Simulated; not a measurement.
# Cs2RbAgCl6, a composed functional +U: a self-consistent calculation at fixed positions

Program: an electronic-structure code (development build), plane waves with its own PAW datasets. The cell is a known structure type with other elements put in, at an estimated volume. It was generated, and needn't be a real material.

## Input

Lengths are in Å, energies in eV and positions fractional. Keys for the starting density, mixing and convergence are left out.

```yaml
crystal:
  lattice:
    - [0.0, 5.365049, 5.365049]
    - [5.365049, 0.0, 5.365049]
    - [5.365049, 5.365049, 0.0]
  atoms:
    - { symbol: Cs, position: [0.25, 0.25, 0.25] }
    - { symbol: Cs, position: [0.75, 0.75, 0.75] }
    - { symbol: Rb, position: [0.0, 0.0, 0.0] }
    - { symbol: Ag, position: [0.5, 0.5, 0.5] }
    - { symbol: Cl, position: [0.75373, 0.24627, 0.24627] }
    - { symbol: Cl, position: [0.24627, 0.75373, 0.24627] }
    - { symbol: Cl, position: [0.24627, 0.75373, 0.75373] }
    - { symbol: Cl, position: [0.75373, 0.24627, 0.75373] }
    - { symbol: Cl, position: [0.24627, 0.24627, 0.75373] }
    - { symbol: Cl, position: [0.75373, 0.75373, 0.24627] }
kpoints:
  mp_grid: { grid: [3, 3, 3], shift: [0.0, 0.0, 0.0] }
magnetization:
  spin_polarized: false
scf:
  occupations: { method: fermi_dirac }
  lower_state_search: "off"
hamiltonian:
  pseudopotentials: { kind: paw }
  xc: { exchange: b88, correlation: lyp }
  hubbard:
    projectors: all-electron-ortho-atomic
    sites: [{ species: Ag, l: d, u_eff: 1.02 }]
basis:
  ecutwfc: 420
```

## Result

- Free energy: -28782.2105 eV per cell, -2878.2211 eV per atom (its zero depends on the PAW datasets)
- Energy extrapolated to zero smearing: -28782.1401 eV per cell
- Valence electrons: 88
- k-points at the start of the run: 4
- Spin: not polarised

Electrons near each atom are the smooth valence density's integral over a sphere (radii in Å: Cs 1.40, Rb 1.40, Ag 1.40, Cl 1.28). The spheres may overlap, only waves up to 11 Å⁻¹ are summed, and the values aren't ionic charges.

| Atom | Electrons |
|---|---|
| Cs 1 | 6.67 |
| Cs 2 | 6.67 |
| Rb 3 | 7.73 |
| Ag 4 | 17.74 |
| Cl 5 | 6.16 |
| Cl 6 | 6.16 |
| Cl 7 | 6.16 |
| Cl 8 | 6.16 |
| Cl 9 | 6.16 |
| Cl 10 | 6.16 |

Eigenvalues of the Hubbard occupation matrices (for one spin):

- Ag 4 4d: 0.91 0.91 1.00 1.00 1.00

Long-wave Fourier components of the smooth valence density, as its integral over the cell times exp(-iG·r), in electrons:

| h k l | d, Å | Re | Im |
|---|---|---|---|
| 0 0 1 | 6.195 | -8.87 | 0.00 |
| 0 1 0 | 6.195 | -8.87 | 0.00 |
| 1 0 0 | 6.195 | -8.87 | 0.00 |
| 1 1 1 | 6.195 | -8.87 | 0.00 |
| 0 1 1 | 5.365 | 22.4 | 0.00 |
| 1 0 1 | 5.365 | 22.4 | 0.00 |
| 1 1 0 | 5.365 | 22.4 | 0.00 |
| 0 1 -1 | 3.794 | 19.2 | 0.00 |
| 1 0 -1 | 3.794 | 19.2 | 0.00 |
| 1 1 2 | 3.794 | 19.2 | 0.00 |
| 1 2 1 | 3.794 | 19.2 | 0.00 |
| 1 -1 0 | 3.794 | 19.2 | 0.00 |
| 2 1 1 | 3.794 | 19.2 | 0.00 |
| 1 1 -1 | 3.235 | -8.82 | 0.00 |

This state isn't known to be the ground state.
